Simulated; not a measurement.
# Cl8Ba4, PBEsol: a self-consistent calculation at fixed positions

Program: an electronic-structure code (development build), plane waves with its own PAW datasets. The cell matches entry 1527182 of the Crystallography Open Database, at 0.981 times its volume per atom.

## Input

Lengths are in Å, energies in eV and positions fractional. Keys for the starting density, mixing and convergence are left out.

```yaml
crystal:
  lattice:
    - [7.814821, 0.0, 0.0]
    - [0.0, 4.700816, 0.0]
    - [0.0, 0.0, 9.360893]
  atoms:
    - { symbol: Cl, position: [0.1504, 0.25, 0.413] }
    - { symbol: Cl, position: [0.3496, 0.75, 0.913] }
    - { symbol: Cl, position: [0.6504, 0.25, 0.087] }
    - { symbol: Cl, position: [0.8496, 0.75, 0.587] }
    - { symbol: Ba, position: [0.2514, 0.25, 0.1209] }
    - { symbol: Ba, position: [0.2486, 0.75, 0.6209] }
    - { symbol: Ba, position: [0.7514, 0.25, 0.3791] }
    - { symbol: Ba, position: [0.7486, 0.75, 0.8791] }
    - { symbol: Cl, position: [0.029, 0.25, 0.8392] }
    - { symbol: Cl, position: [0.471, 0.75, 0.3392] }
    - { symbol: Cl, position: [0.529, 0.25, 0.6608] }
    - { symbol: Cl, position: [0.971, 0.75, 0.1608] }
kpoints:
  mp_grid: { grid: [3, 4, 2], shift: [0.0, 0.5, 0.5] }
magnetization:
  spin_polarized: false
scf:
  occupations: { method: methfessel_paxton, width: 0.079 }
  lower_state_search: "off"
hamiltonian:
  pseudopotentials: { kind: paw }
  xc: pbesol
basis:
  ecutwfc: 420
```

## Result

- Free energy: -31967.5784 eV per cell, -2663.9649 eV per atom (its zero depends on the PAW datasets)
- Energy extrapolated to zero smearing: -31967.5784 eV per cell
- Valence electrons: 96
- k-points at the start of the run: 4
- Spin: not polarised

Electrons near each atom are the smooth valence density's integral over a sphere (radii in Å: Cl 1.28, Ba 1.40). The spheres may overlap, only waves up to 11 Å⁻¹ are summed, and the values aren't ionic charges.

| Atom | Electrons |
|---|---|
| Cl 1 | 6.25 |
| Cl 2 | 6.25 |
| Cl 3 | 6.25 |
| Cl 4 | 6.25 |
| Ba 5 | 7.34 |
| Ba 6 | 7.34 |
| Ba 7 | 7.34 |
| Ba 8 | 7.34 |
| Cl 9 | 6.20 |
| Cl 10 | 6.20 |
| Cl 11 | 6.20 |
| Cl 12 | 6.20 |

Long-wave Fourier components of the smooth valence density, as its integral over the cell times exp(-iG·r), in electrons:

| h k l | d, Å | Re | Im |
|---|---|---|---|
| 1 0 1 | 5.999 | 0.38 | 0.00 |
| 1 0 -1 | 5.999 | 0.38 | 0.00 |
| 0 0 2 | 4.680 | 1.83 | 0.00 |
| 0 1 1 | 4.201 | -8.41 | 0.00 |
| 0 1 -1 | 4.201 | 8.41 | 0.00 |
| 1 0 2 | 4.015 | -3.51 | 0.00 |
| 1 0 -2 | 4.015 | 3.51 | 0.00 |
| 2 0 0 | 3.907 | -8.31 | 0.00 |
| 1 1 1 | 3.700 | -2.93 | 0.00 |
| 1 1 -1 | 3.700 | -2.93 | 0.00 |
| 1 -1 1 | 3.700 | 2.93 | 0.00 |
| 1 -1 -1 | 3.700 | 2.93 | 0.00 |
| 2 0 1 | 3.606 | -3.28 | 0.00 |
| 2 0 -1 | 3.606 | 3.28 | 0.00 |

This state isn't known to be the ground state.
